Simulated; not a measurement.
# Na2Te, HSE06: a self-consistent calculation at fixed positions

Program: an electronic-structure code (development build), plane waves with its own PAW datasets. The cell is strained, with displaced atoms. It was generated, and needn't be a real material.

## Input

Lengths are in Å, energies in eV and positions fractional. Keys for the starting density, mixing and convergence are left out.

```yaml
crystal:
  lattice:
    - [0.000544, 3.540344, 3.551192]
    - [3.480044, 0.020057, 3.531679]
    - [3.488881, 3.529669, 0.01122]
  atoms:
    - { symbol: Na, position: [0.241682, 0.289427, 0.188048] }
    - { symbol: Na, position: [0.69093, 0.81435, 0.766656] }
    - { symbol: Te, position: [0.031747, 0.933038, 0.08004] }
kpoints:
  mp_grid: { grid: [3, 3, 3], shift: [0, 0, 0] }
magnetization:
  spin_polarized: false
scf:
  occupations: { method: fermi_dirac }
hamiltonian:
  pseudopotentials: { kind: paw }
  xc: hse06
basis:
  ecutwfc: 420
```

## Result

The hybrid ran on the mesh above. Its free energy and density were then corrected to a 5×5×5 mesh, by adding the change that a PBE run showed between the two meshes.

- Free energy: -9959.8983 eV per cell, -3319.9661 eV per atom (its zero depends on the PAW datasets)
- Valence electrons: 34
- k-points at the start of the run: 14
- Spin: not polarised

Electrons near each atom are the smooth valence density's integral over a sphere (radii in Å: Na 1.40, Te 1.40). The spheres may overlap, only waves up to 11 Å⁻¹ are summed, and the values aren't ionic charges.

| Atom | Electrons |
|---|---|
| Na 1 | 8.40 |
| Na 2 | 8.37 |
| Te 3 | 14.30 |

Long-wave Fourier components of the smooth valence density, as its integral over the cell times exp(-iG·r), in electrons:

| h k l | d, Å | Re | Im |
|---|---|---|---|
| 1 1 1 | 4.071 | 9.00 | -3.39 |
| 1 0 0 | 4.070 | 9.37 | -2.87 |
| 0 0 1 | 4.054 | 13.9 | -5.23 |
| 0 1 0 | 4.040 | 11.9 | 4.50 |
| 1 1 0 | 3.536 | -3.44 | 3.97 |
| 1 0 1 | 3.525 | -4.97 | -11.8 |
| 0 1 1 | 3.484 | -2.45 | 1.56 |
| 2 1 1 | 2.507 | 18.8 | -0.70 |
| 0 1 -1 | 2.486 | 15.4 | 0.71 |
| 1 0 -1 | 2.485 | 18.6 | 3.05 |
| 1 1 2 | 2.481 | 16.5 | -3.55 |
| 1 2 1 | 2.479 | 18.9 | -2.42 |
| 1 -1 0 | 2.475 | 16.4 | 1.61 |
| 2 1 0 | 2.135 | 9.04 | 0.42 |

This state isn't known to be the ground state.
